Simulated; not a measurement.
# Rb2EuVCl6, r2SCAN +U: a self-consistent calculation at fixed positions

Program: an electronic-structure code (development build), plane waves with its own PAW datasets. The cell is a known structure type with other elements put in, at an estimated volume. It was generated, and needn't be a real material.

## Input

Lengths are in Å, energies in eV and positions fractional. Keys for the starting density, mixing and convergence are left out.

```yaml
crystal:
  lattice:
    - [0.0, 5.18169, 5.18169]
    - [5.18169, 0.0, 5.18169]
    - [5.18169, 5.18169, 0.0]
  atoms:
    - { symbol: Rb, position: [0.25, 0.25, 0.25] }
    - { symbol: Rb, position: [0.75, 0.75, 0.75] }
    - { symbol: Eu, position: [0.5, 0.5, 0.5] }
    - { symbol: V, position: [0.0, 0.0, 0.0] }
    - { symbol: Cl, position: [0.23135, 0.76865, 0.76865] }
    - { symbol: Cl, position: [0.76865, 0.23135, 0.76865] }
    - { symbol: Cl, position: [0.76865, 0.23135, 0.23135] }
    - { symbol: Cl, position: [0.23135, 0.76865, 0.23135] }
    - { symbol: Cl, position: [0.76865, 0.76865, 0.23135] }
    - { symbol: Cl, position: [0.23135, 0.23135, 0.76865] }
kpoints:
  mp_grid: { grid: [3, 3, 3], shift: [0.0, 0.0, 0.0] }
magnetization:
  spin_polarized: false
scf:
  occupations: { method: fermi_dirac }
hamiltonian:
  pseudopotentials: { kind: paw }
  xc: r2scan
  hubbard:
    projectors: all-electron-ortho-atomic
    sites:
      - { species: Eu, l: f, u_eff: 5.09 }
      - { species: V, l: d, u_eff: 4.85 }
basis:
  ecutwfc: 500
```

## Result

- Free energy: -24762.6040 eV per cell, -2476.2604 eV per atom (its zero depends on the PAW datasets)
- Energy extrapolated to zero smearing: -24762.5199 eV per cell
- Valence electrons: 90
- k-points at the start of the run: 14 (the crystal's symmetry wasn't imposed)
- Spin: not polarised

Electrons near each atom are the smooth valence density's integral over a sphere (radii in Å: Rb 1.40, Eu 1.40, V 1.40, Cl 1.28). The spheres may overlap, only waves up to 11 Å⁻¹ are summed, and the values aren't ionic charges.

| Atom | Electrons |
|---|---|
| Rb 1 | 7.43 |
| Rb 2 | 7.43 |
| Eu 3 | 14.60 |
| V 4 | 12.27 |
| Cl 5 | 6.30 |
| Cl 6 | 6.31 |
| Cl 7 | 6.30 |
| Cl 8 | 6.31 |
| Cl 9 | 6.30 |
| Cl 10 | 6.30 |

Eigenvalues of the Hubbard occupation matrices (for one spin):

- Eu 3 4f: 0.00 0.01 0.01 0.21 1.00 1.00 1.00
- V 4 3d: 0.03 0.10 0.10 0.77 0.95

Long-wave Fourier components of the smooth valence density, as its integral over the cell times exp(-iG·r), in electrons:

| h k l | d, Å | Re | Im |
|---|---|---|---|
| 0 0 1 | 5.983 | 1.45 | 0.00 |
| 0 1 0 | 5.983 | 1.45 | 0.00 |
| 1 0 0 | 5.983 | 1.46 | 0.00 |
| 1 1 1 | 5.983 | 1.48 | 0.00 |
| 0 1 1 | 5.182 | 22.7 | 0.00 |
| 1 0 1 | 5.182 | 22.7 | 0.00 |
| 1 1 0 | 5.182 | 22.7 | 0.00 |
| 0 1 -1 | 3.664 | 22.3 | 0.00 |
| 1 0 -1 | 3.664 | 22.3 | 0.00 |
| 1 1 2 | 3.664 | 22.4 | 0.00 |
| 1 -1 0 | 3.664 | 22.3 | 0.00 |
| 1 2 1 | 3.664 | 22.4 | 0.00 |
| 2 1 1 | 3.664 | 22.5 | 0.00 |
| 0 1 2 | 3.125 | -2.12 | 0.00 |

This state isn't known to be the ground state.
